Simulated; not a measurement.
# Ti6C4Al2, PBE: a self-consistent calculation at fixed positions

Program: an electronic-structure code (development build), plane waves with its own PAW datasets. The cell is strained, with displaced atoms. It was generated, and needn't be a real material.

## Input

Lengths are in Å, energies in eV and positions fractional. Keys for the starting density, mixing and convergence are left out.

```yaml
crystal:
  lattice:
    - [1.544918, 2.657535, -0.025345]
    - [-1.559441, 2.66592, -0.003188]
    - [-0.135093, -0.10044, 18.822929]
  atoms:
    - { symbol: Ti, position: [0.993078, 0.95772, 0.989893] }
    - { symbol: Ti, position: [0.018689, 0.996926, 0.502811] }
    - { symbol: C, position: [0.372868, 0.393112, 0.577427] }
    - { symbol: C, position: [0.674201, 0.645168, 0.065824] }
    - { symbol: C, position: [0.40275, 0.292119, 0.937339] }
    - { symbol: C, position: [0.655654, 0.644079, 0.43638] }
    - { symbol: Ti, position: [0.273038, 0.3954, 0.135448] }
    - { symbol: Ti, position: [0.644839, 0.715746, 0.624276] }
    - { symbol: Ti, position: [0.304511, 0.339003, 0.369445] }
    - { symbol: Ti, position: [0.677803, 0.68963, 0.869181] }
    - { symbol: Al, position: [0.959141, 0.995735, 0.248255] }
    - { symbol: Al, position: [0.999512, 0.988621, 0.744888] }
kpoints:
  mp_grid: { grid: [7, 7, 1], shift: [0.0, 0.5, 0.0] }
magnetization:
  spin_polarized: false
scf:
  occupations: { method: fermi_dirac }
  lower_state_search: "off"
hamiltonian:
  pseudopotentials: { kind: paw }
  xc: pbe
basis:
  ecutwfc: 420
```

## Result

- Free energy: -17083.4724 eV per cell, -1423.6227 eV per atom (its zero depends on the PAW datasets)
- Energy extrapolated to zero smearing: -17083.3938 eV per cell
- Valence electrons: 94
- k-points at the start of the run: 25
- Spin: not polarised

Electrons near each atom are the smooth valence density's integral over a sphere (radii in Å: Ti 1.40, C 1.06, Al 1.40). The spheres may overlap, only waves up to 11 Å⁻¹ are summed, and the values aren't ionic charges.

| Atom | Electrons |
|---|---|
| Ti 1 | 11.72 |
| Ti 2 | 11.40 |
| C 3 | 4.12 |
| C 4 | 3.77 |
| C 5 | 4.09 |
| C 6 | 3.88 |
| Ti 7 | 11.10 |
| Ti 8 | 11.71 |
| Ti 9 | 11.08 |
| Ti 10 | 11.12 |
| Al 11 | 2.14 |
| Al 12 | 2.04 |

Long-wave Fourier components of the smooth valence density, as its integral over the cell times exp(-iG·r), in electrons:

| h k l | d, Å | Re | Im |
|---|---|---|---|
| 0 0 1 | 18.821 | -0.56 | 0.64 |
| 0 0 2 | 9.410 | 24.4 | 0.33 |
| 0 0 3 | 6.274 | -0.65 | 4.37 |
| 0 0 4 | 4.705 | -17.4 | 1.84 |
| 0 0 5 | 3.764 | 2.92 | 4.47 |
| 0 0 6 | 3.137 | 11.0 | 3.09 |
| 0 0 7 | 2.689 | 1.23 | 0.03 |
| 0 1 0 | 2.688 | -3.78 | 4.85 |
| 1 0 0 | 2.675 | -1.71 | -1.10 |
| 0 1 1 | 2.664 | -14.4 | 5.84 |
| 1 1 0 | 2.662 | -4.47 | 2.69 |
| 0 1 -1 | 2.658 | 12.5 | -2.66 |
| 1 0 -1 | 2.655 | 16.4 | 4.26 |
| 1 0 1 | 2.642 | -12.8 | -1.01 |

This state isn't known to be the ground state.
